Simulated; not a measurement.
# Fe2As2Mn2, r2SCAN with spin-orbit coupling: a self-consistent calculation at fixed positions

Program: an electronic-structure code (development build), plane waves with its own PAW datasets. The cell matches entry 1526827 of the Crystallography Open Database, at 1.032 times its volume per atom.

## Input

Lengths are in Å, energies in eV and positions fractional. Keys for the starting density, mixing and convergence are left out.

```yaml
crystal:
  lattice:
    - [3.782666, 0.0, 0.0]
    - [0.0, 3.782666, 0.0]
    - [0.0, 0.0, 6.058389]
  atoms:
    - { symbol: Fe, position: [0.0, 0.0, 0.0], spin: 4, spin_axis: [0.0, 0.0, 1.0] }
    - { symbol: Fe, position: [0.5, 0.5, 0.0], spin: -4, spin_axis: [0.0, 0.0, 1.0] }
    - { symbol: As, position: [0.0, 0.5, 0.746] }
    - { symbol: As, position: [0.5, 0.0, 0.254] }
    - { symbol: Mn, position: [0.0, 0.5, 0.3293], spin: 4.5, spin_axis: [0.0, 0.0, 1.0] }
    - { symbol: Mn, position: [0.5, 0.0, 0.6707], spin: -4.5, spin_axis: [0.0, 0.0, 1.0] }
kpoints:
  mp_grid: { grid: [5, 5, 3], shift: [0.0, 0.0, 0.5] }
magnetization:
  noncollinear: true
  spin_orbit: true
scf:
  occupations: { method: fermi_dirac }
hamiltonian:
  pseudopotentials: { kind: paw_fr }
  xc: r2scan
basis:
  ecutwfc: 500
```

## Result

- Free energy: -26499.7196 eV per cell, -4416.6199 eV per atom (its zero depends on the PAW datasets)
- Energy extrapolated to zero smearing: -26499.6817 eV per cell
- Valence electrons: 92
- k-points at the start of the run: 75 (the crystal's symmetry wasn't imposed)
- Spin: spinor wavefunctions
- Total spin moment of the cell: about (0.0, 0.0, -3.7) μB

Electrons near each atom are the smooth valence density's integral over a sphere (radii in Å: Fe 1.40, As 1.40, Mn 1.40). The spheres may overlap, only waves up to 11 Å⁻¹ are summed, and the values aren't ionic charges. The spin moments are the program's own, under a smooth weight round each atom that overlaps its neighbours', so an atom can show some of a neighbour's spin and they needn't add up to the total.

| Atom | Electrons | Spin moment (x, y, z), μB |
|---|---|---|
| Fe 1 | 16.00 | 0.00, 0.00, 2.21 |
| Fe 2 | 16.00 | 0.00, 0.00, 2.21 |
| As 3 | 14.54 | 0.00, 0.00, -0.01 |
| As 4 | 14.54 | 0.00, 0.00, -0.01 |
| Mn 5 | 14.19 | 0.00, 0.00, -3.78 |
| Mn 6 | 14.19 | 0.00, 0.00, -3.78 |

Long-wave Fourier components of the smooth valence density, as its integral over the cell times exp(-iG·r), in electrons:

| h k l | d, Å | Re | Im |
|---|---|---|---|
| 0 0 1 | 6.058 | 15.6 | 0.00 |
| 0 1 1 | 3.209 | 0.00 | -2.14 |
| 0 1 -1 | 3.209 | 0.00 | 2.14 |
| 1 0 1 | 3.209 | 0.00 | 2.14 |
| 1 0 -1 | 3.209 | 0.00 | -2.14 |
| 0 0 2 | 3.029 | -8.58 | 0.00 |
| 1 1 0 | 2.675 | -16.5 | 0.00 |
| 1 -1 0 | 2.675 | -16.5 | 0.00 |
| 1 1 1 | 2.447 | 29.1 | 0.00 |
| 1 1 -1 | 2.447 | 29.1 | 0.00 |
| 1 -1 1 | 2.447 | 29.1 | 0.00 |
| 1 -1 -1 | 2.447 | 29.1 | 0.00 |
| 0 1 2 | 2.365 | 0.00 | -13.8 |
| 0 1 -2 | 2.365 | 0.00 | 13.8 |

A later search on this cell and these settings reached a state 7.1 meV per atom lower, so the state above isn't the ground state.
